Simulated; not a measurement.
# KMgF3LuGa3, a composed functional: a self-consistent calculation at fixed positions

Program: an electronic-structure code (development build), plane waves with its own PAW datasets. The cell is a stack of two films. It was generated, and needn't be a real material.

## Input

Lengths are in Å, energies in eV and positions fractional. Keys for the starting density, mixing and convergence are left out.

```yaml
crystal:
  lattice:
    - [4.10546, 0.04817, -0.056873]
    - [0.04817, 4.126104, -0.029617]
    - [-0.128202, -0.066762, 9.155904]
  atoms:
    - { symbol: K, position: [0.015892, 0.127179, 0.311485] }
    - { symbol: Mg, position: [0.506678, 0.602523, 0.1027] }
    - { symbol: F, position: [0.978423, 0.619624, 0.102951] }
    - { symbol: F, position: [0.494012, 0.106441, 0.109618] }
    - { symbol: F, position: [0.481936, 0.618125, 0.307119] }
    - { symbol: Lu, position: [0.908795, 0.469122, 0.822512] }
    - { symbol: Ga, position: [0.910746, 0.966364, 0.589126] }
    - { symbol: Ga, position: [0.404437, 0.472444, 0.581696] }
    - { symbol: Ga, position: [0.393841, 0.98474, 0.813474] }
kpoints:
  mp_grid: { grid: [5, 5, 2], shift: [0.0, 0.5, 0.0] }
magnetization:
  spin_polarized: false
scf:
  occupations: { method: fermi_dirac, width: 0.0388 }
  lower_state_search: "off"
hamiltonian:
  pseudopotentials: { kind: paw }
  xc: { exchange: { b88: 0.69, slater: 0.31 }, correlation: pbe }
basis:
  ecutwfc: 420
```

## Result

- Free energy: -31770.7660 eV per cell, -3530.0851 eV per atom (its zero depends on the PAW datasets)
- Energy extrapolated to zero smearing: -31770.7573 eV per cell
- Valence electrons: 104
- k-points at the start of the run: 26
- Spin: not polarised

Electrons near each atom are the smooth valence density's integral over a sphere (radii in Å: K 1.40, Mg 1.40, F 0.96, Lu 1.40, Ga 1.40). The spheres may overlap, only waves up to 11 Å⁻¹ are summed, and the values aren't ionic charges.

| Atom | Electrons |
|---|---|
| K 1 | 7.91 |
| Mg 2 | 9.71 |
| F 3 | 6.71 |
| F 4 | 6.70 |
| F 5 | 6.71 |
| Lu 6 | 22.89 |
| Ga 7 | 11.94 |
| Ga 8 | 11.82 |
| Ga 9 | 12.05 |

Long-wave Fourier components of the smooth valence density, as its integral over the cell times exp(-iG·r), in electrons:

| h k l | d, Å | Re | Im |
|---|---|---|---|
| 0 0 1 | 9.153 | 6.72 | 17.1 |
| 0 0 2 | 4.576 | -14.5 | -6.31 |
| 0 1 0 | 4.125 | -15.3 | 2.40 |
| 1 0 0 | 4.103 | 0.74 | 3.55 |
| 1 0 -1 | 3.784 | 1.97 | -8.92 |
| 0 1 -1 | 3.780 | -13.8 | 6.44 |
| 0 1 1 | 3.741 | -3.92 | -0.83 |
| 1 0 1 | 3.706 | -6.54 | 16.2 |
| 1 0 -2 | 3.098 | -3.68 | -14.0 |
| 0 1 -2 | 3.086 | -4.76 | 5.25 |
| 0 0 3 | 3.051 | -22.6 | -0.67 |
| 0 1 2 | 3.043 | 8.81 | 0.46 |
| 1 0 2 | 3.014 | -7.13 | 11.3 |
| 1 1 0 | 2.943 | -1.72 | -10.6 |

This state isn't known to be the ground state.
